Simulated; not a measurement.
# Ga2Zr2F12, a composed functional: a self-consistent calculation at fixed positions

Program: an electronic-structure code (development build), plane waves with its own PAW datasets. The cell is a known structure type with other elements put in, at an estimated volume. It was generated, and needn't be a real material.

## Input

Lengths are in Å, energies in eV and positions fractional. Keys for the starting density, mixing and convergence are left out.

```yaml
crystal:
  lattice:
    - [6.413815, 0.0, 0.0]
    - [0.0, 5.093007, 0.0]
    - [-2.784881, 0.0, 6.18538]
  atoms:
    - { symbol: Ga, position: [0.75, 0.031, 0.25] }
    - { symbol: Ga, position: [0.25, 0.969, 0.75] }
    - { symbol: Zr, position: [0.75, 0.48265, 0.75] }
    - { symbol: Zr, position: [0.25, 0.51735, 0.25] }
    - { symbol: F, position: [0.6795, 0.205, 0.9173] }
    - { symbol: F, position: [0.8205, 0.205, 0.5827] }
    - { symbol: F, position: [0.3205, 0.795, 0.0827] }
    - { symbol: F, position: [0.1795, 0.795, 0.4173] }
    - { symbol: F, position: [0.9184, 0.6849, 0.0332] }
    - { symbol: F, position: [0.5816, 0.6849, 0.4668] }
    - { symbol: F, position: [0.0816, 0.3151, 0.9668] }
    - { symbol: F, position: [0.4184, 0.3151, 0.5332] }
    - { symbol: F, position: [0.5101, 0.6842, 0.8082] }
    - { symbol: F, position: [0.9899, 0.6842, 0.6918] }
    - { symbol: F, position: [0.4899, 0.3158, 0.1918] }
    - { symbol: F, position: [0.0101, 0.3158, 0.3082] }
kpoints:
  mp_grid: { grid: [3, 4, 3], shift: [0.5, 0.5, 0.5] }
magnetization:
  spin_polarized: false
scf:
  occupations: { method: gaussian, width: 0.0243 }
  lower_state_search: "off"
hamiltonian:
  pseudopotentials: { kind: paw }
  xc: { exchange: { slater: 0.65, rpw86: 0.35 }, correlation: lda }
basis:
  ecutwfc: 420
```

## Result

- Free energy: -25469.2151 eV per cell, -1591.8259 eV per atom (its zero depends on the PAW datasets)
- Energy extrapolated to zero smearing: -25469.2138 eV per cell
- Valence electrons: 134
- k-points at the start of the run: 10
- Spin: not polarised

Electrons near each atom are the smooth valence density's integral over a sphere (radii in Å: Ga 1.40, Zr 1.40, F 0.96). The spheres may overlap, only waves up to 11 Å⁻¹ are summed, and the values aren't ionic charges.

| Atom | Electrons |
|---|---|
| Ga 1 | 11.49 |
| Ga 2 | 11.49 |
| Zr 3 | 10.64 |
| Zr 4 | 10.64 |
| F 5 | 6.73 |
| F 6 | 6.73 |
| F 7 | 6.73 |
| F 8 | 6.73 |
| F 9 | 6.76 |
| F 10 | 6.76 |
| F 11 | 6.76 |
| F 12 | 6.76 |
| F 13 | 6.73 |
| F 14 | 6.73 |
| F 15 | 6.73 |
| F 16 | 6.73 |

Long-wave Fourier components of the smooth valence density, as its integral over the cell times exp(-iG·r), in electrons:

| h k l | d, Å | Re | Im |
|---|---|---|---|
| 1 0 -1 | 5.532 | 9.83 | 0.00 |
| 0 1 0 | 5.093 | -9.51 | 0.00 |
| 0 1 1 | 3.932 | -6.83 | 0.00 |
| 0 1 -1 | 3.932 | 6.83 | 0.00 |
| 1 1 0 | 3.841 | 14.1 | 0.00 |
| 1 -1 0 | 3.841 | -14.1 | 0.00 |
| 1 1 -1 | 3.747 | -37.2 | 0.00 |
| 1 -1 -1 | 3.747 | -37.2 | 0.00 |
| 1 0 1 | 3.579 | -1.03 | 0.00 |
| 0 0 2 | 3.093 | -14.9 | 0.00 |
| 1 1 1 | 2.928 | 19.0 | 0.00 |
| 1 -1 1 | 2.928 | 19.0 | 0.00 |
| 2 0 0 | 2.924 | -9.87 | 0.00 |
| 1 1 -2 | 2.807 | -15.2 | 0.00 |

This state isn't known to be the ground state.
